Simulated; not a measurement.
# Al2HgSe4, a composed functional: a self-consistent calculation at fixed positions

Program: an electronic-structure code (development build), plane waves with its own PAW datasets. The cell is a known structure type with other elements put in, at an estimated volume, with no exact symmetry. It was generated, and needn't be a real material.

## Input

Lengths are in Å, energies in eV and positions fractional. Keys for the starting density, mixing and convergence are left out.

```yaml
crystal:
  lattice:
    - [0.05364946, 5.60945582, 0.11624982]
    - [5.62101024, 0.05364946, -0.00963052]
    - [2.84638969, 2.7221864, -5.27356503]
  atoms:
    - { symbol: Al, position: [0.754347, 0.253798, 0.493099] }
    - { symbol: Hg, position: [0.002067, 0.000103, 0.004646] }
    - { symbol: Se, position: [0.40335, 0.413529, 0.72367] }
    - { symbol: Se, position: [0.582326, 0.124274, 0.277957] }
    - { symbol: Se, position: [0.86762, 0.866856, 0.721551] }
    - { symbol: Se, position: [0.133703, 0.605061, 0.276205] }
    - { symbol: Al, position: [0.506431, 0.494357, 0.990021] }
kpoints:
  mp_grid: { grid: [4, 4, 4], shift: [0.5, 0.5, 0.0] }
magnetization:
  spin_polarized: false
scf:
  occupations: { method: cold, width: 0.0218 }
  lower_state_search: "off"
hamiltonian:
  pseudopotentials: { kind: paw }
  xc:
    exchange: { pbe: { weight: 1.0, kappa: 1.034, mu: 0.167 } }
    correlation: { pbe: { weight: 1.0, beta: 0.0486 } }
basis:
  ecutwfc: 420
```

## Result

- Free energy: -36607.3828 eV per cell, -5229.6261 eV per atom (its zero depends on the PAW datasets)
- Energy extrapolated to zero smearing: -36607.3828 eV per cell
- Valence electrons: 90
- k-points at the start of the run: 32
- Spin: not polarised

Electrons near each atom are the smooth valence density's integral over a sphere (radii in Å: Al 1.40, Hg 1.40, Se 1.40). The spheres may overlap, only waves up to 11 Å⁻¹ are summed, and the values aren't ionic charges.

| Atom | Electrons |
|---|---|
| Al 1 | 2.41 |
| Hg 2 | 18.69 |
| Se 3 | 15.23 |
| Se 4 | 15.24 |
| Se 5 | 15.22 |
| Se 6 | 15.19 |
| Al 7 | 2.46 |

Long-wave Fourier components of the smooth valence density, as its integral over the cell times exp(-iG·r), in electrons:

| h k l | d, Å | Re | Im |
|---|---|---|---|
| 0 0 1 | 5.323 | 7.38 | -0.45 |
| 1 0 0 | 5.046 | 10.3 | 0.28 |
| 0 1 1 | 4.979 | 11.1 | -0.90 |
| 0 1 0 | 4.962 | 11.3 | 0.26 |
| 1 0 1 | 4.878 | 10.1 | -1.56 |
| 1 1 1 | 4.007 | 15.8 | -0.79 |
| 1 -1 0 | 3.931 | 15.5 | -0.55 |
| 1 1 0 | 3.244 | 14.2 | 44.2 |
| 1 -1 -1 | 3.212 | 15.8 | -44.1 |
| 1 1 2 | 3.161 | 14.3 | -44.4 |
| 1 -1 1 | 3.115 | 12.3 | 43.0 |
| 1 0 -1 | 3.056 | 17.3 | -0.70 |
| 0 1 2 | 3.006 | 16.4 | -2.18 |
| 0 1 -1 | 2.995 | 15.7 | 1.57 |

This state isn't known to be the ground state.
